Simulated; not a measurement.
# Mg4Ni4Ge4, a composed functional: a self-consistent calculation at fixed positions

Program: an electronic-structure code (development build), plane waves with its own PAW datasets. The cell is strained, with displaced atoms. It was generated, and needn't be a real material.

## Input

Lengths are in Å, energies in eV and positions fractional. Keys for the starting density, mixing and convergence are left out.

```yaml
crystal:
  lattice:
    - [6.634525, 0.295475, -0.050892]
    - [0.185824, 3.945919, -0.077442]
    - [-0.054574, -0.132049, 7.088525]
  atoms:
    - { symbol: Mg, position: [0.014724, 0.236039, 0.708433] }
    - { symbol: Mg, position: [0.536529, 0.742689, 0.171676] }
    - { symbol: Mg, position: [0.514047, 0.286945, 0.851312] }
    - { symbol: Mg, position: [0.98035, 0.756766, 0.312535] }
    - { symbol: Ni, position: [0.350935, 0.36065, 0.436781] }
    - { symbol: Ni, position: [0.15483, 0.727066, 0.921333] }
    - { symbol: Ni, position: [0.870341, 0.275143, 0.083022] }
    - { symbol: Ni, position: [0.638556, 0.727164, 0.562086] }
    - { symbol: Ge, position: [0.209831, 0.25237, 0.122512] }
    - { symbol: Ge, position: [0.281652, 0.796557, 0.642072] }
    - { symbol: Ge, position: [0.708488, 0.260265, 0.395077] }
    - { symbol: Ge, position: [0.794252, 0.75871, 0.865273] }
kpoints:
  mp_grid: { grid: [3, 5, 3], shift: [0.0, 0.5, 0.0] }
magnetization:
  spin_polarized: false
scf:
  occupations: { method: fermi_dirac, width: 0.0752 }
  lower_state_search: "off"
hamiltonian:
  pseudopotentials: { kind: paw }
  xc: { exchange: slater, correlation: none }
basis:
  ecutwfc: 420
```

## Result

- Free energy: -46887.0625 eV per cell, -3907.2552 eV per atom (its zero depends on the PAW datasets)
- Energy extrapolated to zero smearing: -46887.0107 eV per cell
- Valence electrons: 168
- k-points at the start of the run: 23
- Spin: not polarised

Electrons near each atom are the smooth valence density's integral over a sphere (radii in Å: Mg 1.40, Ni 1.38, Ge 1.40). The spheres may overlap, only waves up to 11 Å⁻¹ are summed, and the values aren't ionic charges.

| Atom | Electrons |
|---|---|
| Mg 1 | 9.21 |
| Mg 2 | 9.01 |
| Mg 3 | 9.00 |
| Mg 4 | 9.07 |
| Ni 5 | 17.77 |
| Ni 6 | 17.93 |
| Ni 7 | 17.84 |
| Ni 8 | 17.89 |
| Ge 9 | 13.21 |
| Ge 10 | 13.35 |
| Ge 11 | 13.31 |
| Ge 12 | 13.22 |

Long-wave Fourier components of the smooth valence density, as its integral over the cell times exp(-iG·r), in electrons:

| h k l | d, Å | Re | Im |
|---|---|---|---|
| 0 0 1 | 7.084 | 1.72 | 1.98 |
| 1 0 0 | 6.613 | 1.26 | 0.51 |
| 1 0 -1 | 4.865 | 24.9 | -2.12 |
| 1 0 1 | 4.804 | 34.4 | -2.42 |
| 0 1 0 | 3.932 | -14.7 | 3.18 |
| 0 0 2 | 3.542 | 17.0 | 2.12 |
| 1 1 0 | 3.523 | 6.27 | -0.70 |
| 0 1 -1 | 3.493 | 30.5 | -8.73 |
| 0 1 1 | 3.385 | -21.9 | 2.31 |
| 2 0 0 | 3.306 | -20.3 | -4.30 |
| 1 -1 0 | 3.252 | 7.28 | 6.14 |
| 1 1 -1 | 3.206 | 0.73 | -4.90 |
| 1 0 -2 | 3.139 | -4.66 | 1.52 |
| 1 0 2 | 3.106 | -13.0 | -0.82 |

This state isn't known to be the ground state.
